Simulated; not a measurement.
# Mg7F24K8, r2SCAN: a self-consistent calculation at fixed positions

Program: an electronic-structure code (development build), plane waves with its own PAW datasets. The cell is a crystal's, with a point defect. It was generated, and needn't be a real material.

## Input

Lengths are in Å, energies in eV and positions fractional. Keys for the starting density, mixing and convergence are left out.

```yaml
crystal:
  lattice:
    - [7.95449047, 0.0, 0.0]
    - [0.0, 7.95449047, 0.0]
    - [0.0, 0.0, 7.95449047]
  atoms:
    - { symbol: Mg, position: [0.0, 0.0, 0.5] }
    - { symbol: Mg, position: [0.0, 0.5, 0.0] }
    - { symbol: Mg, position: [0.0, 0.5, 0.5] }
    - { symbol: Mg, position: [0.5, 0.0, 0.0] }
    - { symbol: Mg, position: [0.5, 0.0, 0.5] }
    - { symbol: Mg, position: [0.5, 0.5, 0.0] }
    - { symbol: Mg, position: [0.5, 0.5, 0.5] }
    - { symbol: F, position: [0.25, 0.0, 0.0], spin: 0.3333 }
    - { symbol: F, position: [0.25, 0.0, 0.5] }
    - { symbol: F, position: [0.25, 0.5, 0.0] }
    - { symbol: F, position: [0.25, 0.5, 0.5] }
    - { symbol: F, position: [0.75, 0.0, 0.0], spin: 0.3333 }
    - { symbol: F, position: [0.75, 0.0, 0.5] }
    - { symbol: F, position: [0.75, 0.5, 0.0] }
    - { symbol: F, position: [0.75, 0.5, 0.5] }
    - { symbol: F, position: [0.0, 0.25, 0.0], spin: 0.3333 }
    - { symbol: F, position: [0.0, 0.25, 0.5] }
    - { symbol: F, position: [0.0, 0.75, 0.0], spin: 0.3333 }
    - { symbol: F, position: [0.0, 0.75, 0.5] }
    - { symbol: F, position: [0.5, 0.25, 0.0] }
    - { symbol: F, position: [0.5, 0.25, 0.5] }
    - { symbol: F, position: [0.5, 0.75, 0.0] }
    - { symbol: F, position: [0.5, 0.75, 0.5] }
    - { symbol: F, position: [0.0, 0.0, 0.25], spin: 0.3333 }
    - { symbol: F, position: [0.0, 0.0, 0.75], spin: 0.3333 }
    - { symbol: F, position: [0.0, 0.5, 0.25] }
    - { symbol: F, position: [0.0, 0.5, 0.75] }
    - { symbol: F, position: [0.5, 0.0, 0.25] }
    - { symbol: F, position: [0.5, 0.0, 0.75] }
    - { symbol: F, position: [0.5, 0.5, 0.25] }
    - { symbol: F, position: [0.5, 0.5, 0.75] }
    - { symbol: K, position: [0.25, 0.25, 0.25] }
    - { symbol: K, position: [0.25, 0.25, 0.75] }
    - { symbol: K, position: [0.25, 0.75, 0.25] }
    - { symbol: K, position: [0.25, 0.75, 0.75] }
    - { symbol: K, position: [0.75, 0.25, 0.25] }
    - { symbol: K, position: [0.75, 0.25, 0.75] }
    - { symbol: K, position: [0.75, 0.75, 0.25] }
    - { symbol: K, position: [0.75, 0.75, 0.75] }
kpoints:
  mp_grid: { grid: [3, 3, 3], shift: [0.0, 0.0, 0.0] }
magnetization:
  spin_polarized: true
scf:
  occupations: { method: fermi_dirac }
hamiltonian:
  pseudopotentials: { kind: paw }
  xc: r2scan
basis:
  ecutwfc: 500
```

## Result

- Free energy: -45318.2028 eV per cell, -1162.0052 eV per atom (its zero depends on the PAW datasets)
- Energy extrapolated to zero smearing: -45317.9916 eV per cell
- Valence electrons: 310
- k-points at the start of the run: 4
- Spin: collinear

Electrons near each atom are the smooth valence density's integral over a sphere (radii in Å: Mg 1.40, F 0.96, K 1.40). The spheres may overlap, only waves up to 11 Å⁻¹ are summed, and the values aren't ionic charges. The spin moments are the program's own, from other spheres that don't overlap.

| Atom | Electrons | Spin moment, μB |
|---|---|---|
| Mg 1 | 9.91 | 0.00 |
| Mg 2 | 9.91 | 0.00 |
| Mg 3 | 9.89 | 0.00 |
| Mg 4 | 9.91 | 0.00 |
| Mg 5 | 9.89 | 0.00 |
| Mg 6 | 9.89 | 0.00 |
| Mg 7 | 9.90 | 0.00 |
| F 8 | 6.63 | 0.27 |
| F 9 | 6.78 | 0.02 |
| F 10 | 6.78 | 0.02 |
| F 11 | 6.79 | 0.00 |
| F 12 | 6.63 | 0.27 |
| F 13 | 6.78 | 0.02 |
| F 14 | 6.78 | 0.02 |
| F 15 | 6.79 | 0.00 |
| F 16 | 6.63 | 0.27 |
| F 17 | 6.78 | 0.02 |
| F 18 | 6.63 | 0.27 |
| F 19 | 6.78 | 0.02 |
| F 20 | 6.78 | 0.02 |
| F 21 | 6.79 | 0.00 |
| F 22 | 6.78 | 0.02 |
| F 23 | 6.79 | 0.00 |
| F 24 | 6.63 | 0.27 |
| F 25 | 6.63 | 0.27 |
| F 26 | 6.78 | 0.02 |
| F 27 | 6.78 | 0.02 |
| F 28 | 6.78 | 0.02 |
| F 29 | 6.78 | 0.02 |
| F 30 | 6.79 | 0.00 |
| F 31 | 6.79 | 0.00 |
| K 32 | 7.86 | 0.00 |
| K 33 | 7.86 | 0.00 |
| K 34 | 7.86 | 0.00 |
| K 35 | 7.86 | 0.00 |
| K 36 | 7.86 | 0.00 |
| K 37 | 7.86 | 0.00 |
| K 38 | 7.86 | 0.00 |
| K 39 | 7.86 | 0.00 |

Long-wave Fourier components of the smooth valence density, as its integral over the cell times exp(-iG·r), in electrons:

| h k l | d, Å | Re | Im |
|---|---|---|---|
| 0 0 1 | 7.955 | -9.19 | 0.00 |
| 0 1 0 | 7.955 | -9.19 | 0.00 |
| 1 0 0 | 7.955 | -9.19 | 0.00 |
| 0 1 1 | 5.625 | -8.58 | 0.00 |
| 0 1 -1 | 5.625 | -8.58 | 0.00 |
| 1 0 1 | 5.625 | -8.58 | 0.00 |
| 1 0 -1 | 5.625 | -8.58 | 0.00 |
| 1 1 0 | 5.625 | -8.58 | 0.00 |
| 1 -1 0 | 5.625 | -8.58 | 0.00 |
| 1 1 1 | 4.593 | -8.14 | 0.00 |
| 1 1 -1 | 4.593 | -8.14 | 0.00 |
| 1 -1 1 | 4.593 | -8.14 | 0.00 |
| 1 -1 -1 | 4.593 | -8.14 | 0.00 |
| 0 0 2 | 3.977 | 54.8 | 0.00 |

This state isn't known to be the ground state.
